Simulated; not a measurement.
# F2Ho2S4, PBE: a self-consistent calculation at fixed positions

Program: an electronic-structure code (development build), plane waves with its own PAW datasets. The cell is a known structure type with other elements put in, then strained and with its atoms displaced. It was generated, and needn't be a real material.

## Input

Lengths are in Å, energies in eV and positions fractional. Keys for the starting density, mixing and convergence are left out.

```yaml
crystal:
  lattice:
    - [0.102973, 5.237398, 0.015944]
    - [5.10688, 0.102973, 0.083723]
    - [2.512676, 2.652618, -5.81077]
  atoms:
    - { symbol: F, position: [0.044524, 0.021411, 0.960799] }
    - { symbol: F, position: [0.76526, 0.25273, 0.453125] }
    - { symbol: Ho, position: [0.513017, 0.493299, 0.977315] }
    - { symbol: Ho, position: [0.272256, 0.767727, 0.449213] }
    - { symbol: S, position: [0.185639, 0.20337, 0.596395] }
    - { symbol: S, position: [0.945942, 0.459486, 0.072649] }
    - { symbol: S, position: [0.769634, 0.758586, 0.497246] }
    - { symbol: S, position: [0.504409, 0.984231, 0.008639] }
kpoints:
  mp_grid: { grid: [4, 4, 3], shift: [0.0, 0.0, 0.0] }
magnetization:
  spin_polarized: false
scf:
  occupations: { method: fermi_dirac }
  lower_state_search: "off"
hamiltonian:
  pseudopotentials: { kind: paw }
  xc: pbe
basis:
  ecutwfc: 420
```

## Result

- Free energy: -27859.6286 eV per cell, -3482.4536 eV per atom (its zero depends on the PAW datasets)
- Energy extrapolated to zero smearing: -27858.9607 eV per cell
- Valence electrons: 80
- k-points at the start of the run: 26
- Spin: not polarised

Electrons near each atom are the smooth valence density's integral over a sphere (radii in Å: F 0.96, Ho 1.40, S 1.32). The spheres may overlap, only waves up to 11 Å⁻¹ are summed, and the values aren't ionic charges.

| Atom | Electrons |
|---|---|
| F 1 | 6.54 |
| F 2 | 6.53 |
| Ho 3 | 19.01 |
| Ho 4 | 19.02 |
| S 5 | 5.08 |
| S 6 | 5.07 |
| S 7 | 5.20 |
| S 8 | 5.34 |

Long-wave Fourier components of the smooth valence density, as its integral over the cell times exp(-iG·r), in electrons:

| h k l | d, Å | Re | Im |
|---|---|---|---|
| 0 0 1 | 5.858 | 1.19 | -3.15 |
| 1 0 0 | 4.788 | -10.7 | -8.93 |
| 1 0 1 | 4.770 | -12.2 | 9.07 |
| 0 1 0 | 4.733 | -7.23 | 8.59 |
| 0 1 1 | 4.624 | -7.20 | -12.0 |
| 1 1 1 | 3.728 | -0.14 | -2.37 |
| 1 -1 0 | 3.583 | -0.23 | -1.62 |
| 1 1 0 | 3.184 | 28.1 | -10.0 |
| 0 1 -1 | 3.150 | -14.6 | -10.4 |
| 1 0 -1 | 3.138 | -8.33 | 8.35 |
| 1 0 2 | 3.123 | -6.35 | -9.29 |
| 1 1 2 | 3.107 | 26.3 | 14.3 |
| 1 -1 1 | 3.083 | 27.5 | 8.85 |
| 0 1 2 | 3.054 | -13.4 | 7.28 |

This state isn't known to be the ground state.
